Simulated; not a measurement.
# KCl, r2SCAN: a self-consistent calculation at fixed positions

Program: an electronic-structure code (development build), plane waves with its own PAW datasets. The cell is a known structure type with other elements put in, at an estimated volume, with no exact symmetry. It was generated, and needn't be a real material.

## Input

Lengths are in Å, energies in eV and positions fractional. Keys for the starting density, mixing and convergence are left out.

```yaml
crystal:
  lattice:
    - [-0.00555942, 3.11651823, 3.15497669]
    - [3.1101266, 0.02757583, 3.12184144]
    - [3.10287384, 3.07613123, 0.03482759]
  atoms:
    - { symbol: K, position: [0.933854, 0.042274, 0.008761] }
    - { symbol: Cl, position: [0.504689, 0.466177, 0.485919] }
kpoints:
  mp_grid: { grid: [5, 5, 5], shift: [0.0, 0.0, 0.5] }
magnetization:
  spin_polarized: false
scf:
  occupations: { method: fermi_dirac }
  lower_state_search: "off"
hamiltonian:
  pseudopotentials: { kind: paw }
  xc: r2scan
basis:
  ecutwfc: 500
```

## Result

- Free energy: -2630.3545 eV per cell, -1315.1773 eV per atom (its zero depends on the PAW datasets)
- Energy extrapolated to zero smearing: -2630.3545 eV per cell
- Valence electrons: 16
- k-points at the start of the run: 63
- Spin: not polarised

Electrons near each atom are the smooth valence density's integral over a sphere (radii in Å: K 1.40, Cl 1.28). The spheres may overlap, only waves up to 11 Å⁻¹ are summed, and the values aren't ionic charges.

| Atom | Electrons |
|---|---|
| K 1 | 7.86 |
| Cl 2 | 6.26 |

Long-wave Fourier components of the smooth valence density, as its integral over the cell times exp(-iG·r), in electrons:

| h k l | d, Å | Re | Im |
|---|---|---|---|
| 1 0 0 | 3.615 | 0.87 | 2.50 |
| 1 1 1 | 3.606 | 1.51 | -0.65 |
| 0 1 0 | 3.564 | 1.28 | -2.46 |
| 0 0 1 | 3.552 | 1.39 | -0.71 |
| 1 1 0 | 3.120 | 8.90 | 1.47 |
| 0 1 1 | 3.109 | 8.55 | -0.51 |
| 1 0 1 | 3.082 | 8.57 | 2.04 |
| 2 1 1 | 2.217 | 4.91 | 2.17 |
| 1 2 1 | 2.203 | 5.07 | 0.28 |
| 1 0 -1 | 2.202 | 4.94 | 1.35 |
| 1 -1 0 | 2.193 | 4.47 | 1.73 |
| 1 1 2 | 2.184 | 5.12 | 0.78 |
| 0 1 -1 | 2.169 | 5.08 | -0.49 |
| 2 1 0 | 1.891 | 1.16 | 1.25 |

This state isn't known to be the ground state.
